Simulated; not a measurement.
# Bi2Y6IO4Ga10, RPBE: a self-consistent calculation at fixed positions

Program: an electronic-structure code (development build), plane waves with its own PAW datasets. The cell is a stack of two films. It was generated, and needn't be a real material.

## Input

Lengths are in Å, energies in eV and positions fractional. Keys for the starting density, mixing and convergence are left out.

```yaml
crystal:
  lattice:
    - [3.974176, 0.014517, -0.018146]
    - [0.01434, 3.908549, -0.010808]
    - [-0.13162, -0.079364, 28.671439]
  atoms:
    - { symbol: Bi, position: [0.078715, 0.326518, 0.039311] }
    - { symbol: Bi, position: [0.103804, 0.35851, 0.198829] }
    - { symbol: "Y", position: [0.602852, 0.897166, 0.117209] }
    - { symbol: I, position: [0.580821, 0.875833, 0.265817] }
    - { symbol: O, position: [0.114277, 0.896318, 0.073158] }
    - { symbol: O, position: [0.612274, 0.400704, 0.070445] }
    - { symbol: O, position: [0.096625, 0.822804, 0.156235] }
    - { symbol: O, position: [0.545911, 0.388099, 0.157487] }
    - { symbol: Ga, position: [0.74674, 0.53476, 0.428585] }
    - { symbol: Ga, position: [0.253111, 0.554514, 0.562912] }
    - { symbol: Ga, position: [0.696619, 0.575835, 0.696807] }
    - { symbol: Ga, position: [0.23997, 0.541123, 0.82673] }
    - { symbol: Ga, position: [0.728751, 0.560355, 0.959071] }
    - { symbol: Ga, position: [0.79931, 0.544936, 0.335408] }
    - { symbol: Ga, position: [0.260128, 0.547701, 0.478958] }
    - { symbol: Ga, position: [0.790369, 0.539592, 0.612283] }
    - { symbol: Ga, position: [0.218919, 0.539196, 0.742483] }
    - { symbol: Ga, position: [0.708669, 0.516221, 0.870894] }
    - { symbol: "Y", position: [0.269876, 0.027561, 0.393056] }
    - { symbol: "Y", position: [0.791012, 0.010465, 0.518956] }
    - { symbol: "Y", position: [0.297871, 0.018901, 0.647244] }
    - { symbol: "Y", position: [0.732318, 0.056069, 0.782725] }
    - { symbol: "Y", position: [0.221857, 0.980891, 0.906276] }
kpoints:
  mp_grid: { grid: [5, 5, 1], shift: [0.0, 0.5, 0.5] }
magnetization:
  spin_polarized: false
scf:
  occupations: { method: fermi_dirac }
  lower_state_search: "off"
hamiltonian:
  pseudopotentials: { kind: paw }
  xc: rpbe
basis:
  ecutwfc: 420
```

## Result

- Free energy: -95649.2299 eV per cell, -4158.6622 eV per atom (its zero depends on the PAW datasets)
- Energy extrapolated to zero smearing: -95649.0785 eV per cell
- Valence electrons: 267
- k-points at the start of the run: 13
- Spin: not polarised

Electrons near each atom are the smooth valence density's integral over a sphere (radii in Å: Bi 1.40, Y 1.40, I 1.40, O 0.95, Ga 1.40). The spheres may overlap, only waves up to 11 Å⁻¹ are summed, and the values aren't ionic charges.

| Atom | Electrons |
|---|---|
| Bi 1 | 13.07 |
| Bi 2 | 12.76 |
| Y 3 | 9.07 |
| I 4 | 15.20 |
| O 5 | 5.81 |
| O 6 | 5.75 |
| O 7 | 5.71 |
| O 8 | 5.72 |
| Ga 9 | 12.31 |
| Ga 10 | 12.37 |
| Ga 11 | 12.38 |
| Ga 12 | 12.48 |
| Ga 13 | 11.97 |
| Ga 14 | 11.95 |
| Ga 15 | 12.36 |
| Ga 16 | 12.38 |
| Ga 17 | 12.36 |
| Ga 18 | 12.46 |
| Y 19 | 8.89 |
| Y 20 | 8.92 |
| Y 21 | 8.96 |
| Y 22 | 8.95 |
| Y 23 | 8.93 |

Long-wave Fourier components of the smooth valence density, as its integral over the cell times exp(-iG·r), in electrons:

| h k l | d, Å | Re | Im |
|---|---|---|---|
| 0 0 1 | 28.670 | -2.05 | 7.10 |
| 0 0 2 | 14.335 | -1.53 | -8.17 |
| 0 0 3 | 9.557 | -15.6 | -7.18 |
| 0 0 4 | 7.168 | -8.99 | -0.79 |
| 0 0 5 | 5.734 | -3.87 | -8.96 |
| 0 0 6 | 4.778 | -8.84 | -5.10 |
| 0 0 7 | 4.096 | 2.51 | -11.0 |
| 1 0 0 | 3.974 | -1.18 | 10.3 |
| 1 0 -1 | 3.941 | -3.08 | 0.23 |
| 1 0 1 | 3.932 | 11.2 | 1.23 |
| 0 1 0 | 3.908 | -63.5 | 22.7 |
| 0 1 -1 | 3.876 | 14.9 | 11.8 |
| 0 1 1 | 3.870 | 4.25 | -38.6 |
| 1 0 -2 | 3.839 | 23.6 | 0.78 |

This state isn't known to be the ground state.
